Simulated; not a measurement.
# O6NdNbBa2, a composed functional +U: a self-consistent calculation at fixed positions

Program: an electronic-structure code (development build), plane waves with its own PAW datasets. The cell is a slab in vacuum. It was generated, and needn't be a real material.

## Input

Lengths are in Å, energies in eV and positions fractional. Keys for the starting density, mixing and convergence are left out.

```yaml
crystal:
  lattice:
    - [6.23128, 0.0, 0.0]
    - [-3.162649, 5.261733, 0.0]
    - [0.0, 0.0, 15.767842]
  atoms:
    - { symbol: O, position: [0.560372, 0.929525, 0.264555] }
    - { symbol: O, position: [0.079962, 0.489391, 0.265049] }
    - { symbol: O, position: [0.851924, 0.72487, 0.121076] }
    - { symbol: O, position: [0.356984, 0.102417, 0.100635] }
    - { symbol: Nd, position: [0.709028, 0.286093, 0.203472], spin: 3.0 }
    - { symbol: O, position: [0.953297, 0.154208, 0.117017] }
    - { symbol: O, position: [0.453584, 0.484895, 0.269398] }
    - { symbol: Nb, position: [0.02739, 0.938292, 0.029682], spin: 1.0 }
    - { symbol: Ba, position: [0.07348, 0.982855, 0.285508] }
    - { symbol: Ba, position: [0.35638, 0.658655, 0.106891] }
kpoints:
  mp_grid: { grid: [4, 4, 1], shift: [0.5, 0.5, 0.0] }
magnetization:
  spin_polarized: true
scf:
  occupations: { method: fermi_dirac, width: 0.1085 }
hamiltonian:
  pseudopotentials: { kind: paw }
  xc:
    exchange: { pbe: { weight: 1.0, kappa: 0.74, mu: 0.1307 } }
    correlation: pbe
  hubbard:
    projectors: all-electron-ortho-atomic
    sites: [{ species: Nd, l: f, u: 3.79, j: 0.52 }]
basis:
  ecutwfc: 420
```

## Result

- Free energy: -26802.5441 eV per cell, -2680.2544 eV per atom (its zero depends on the PAW datasets)
- Energy extrapolated to zero smearing: -26802.4401 eV per cell
- Valence electrons: 83
- k-points at the start of the run: 8
- Spin: collinear
- Total spin moment of the cell: about 3.0 μB

Electrons near each atom are the smooth valence density's integral over a sphere (radii in Å: O 0.95, Nd 1.40, Nb 1.40, Ba 1.40). The spheres may overlap, only waves up to 11 Å⁻¹ are summed, and the values aren't ionic charges. The spin moments are the program's own, from other spheres that don't overlap.

| Atom | Electrons | Spin moment, μB |
|---|---|---|
| O 1 | 5.49 | -0.33 |
| O 2 | 5.45 | -0.43 |
| O 3 | 5.61 | -0.04 |
| O 4 | 5.54 | -0.01 |
| Nd 5 | 11.67 | 2.72 |
| O 6 | 5.53 | 0.00 |
| O 7 | 5.33 | -0.73 |
| Nb 8 | 11.46 | 0.39 |
| Ba 9 | 7.28 | 0.00 |
| Ba 10 | 7.34 | 0.02 |

Eigenvalues of the Hubbard occupation matrices (spin up; spin down):

- Nd 5 4f: 0.01 0.02 0.03 0.05 0.96 0.98 1.00; 0.00 0.01 0.01 0.02 0.02 0.03 0.03

Long-wave Fourier components of the smooth valence density, as its integral over the cell times exp(-iG·r), in electrons:

| h k l | d, Å | Re | Im |
|---|---|---|---|
| 0 0 1 | 15.768 | 33.3 | -60.0 |
| 0 0 2 | 7.884 | -19.9 | -29.1 |
| 1 -1 0 | 5.383 | 4.89 | -3.32 |
| 1 0 0 | 5.341 | 8.51 | -0.24 |
| 0 1 0 | 5.262 | 10.5 | -1.10 |
| 0 0 3 | 5.256 | -2.05 | 2.51 |
| 1 -1 1 | 5.094 | 7.57 | -2.68 |
| 1 -1 -1 | 5.094 | 6.07 | -7.87 |
| 1 0 1 | 5.059 | 11.2 | -1.42 |
| 1 0 -1 | 5.059 | 6.23 | -0.34 |
| 0 1 1 | 4.991 | 5.66 | 0.92 |
| 0 1 -1 | 4.991 | 14.9 | 4.10 |
| 1 -1 2 | 4.446 | 9.63 | -5.79 |
| 1 -1 -2 | 4.446 | 15.6 | -6.11 |

This state isn't known to be the ground state. An open f shell has many self-consistent states, and a run often ends in a higher one.
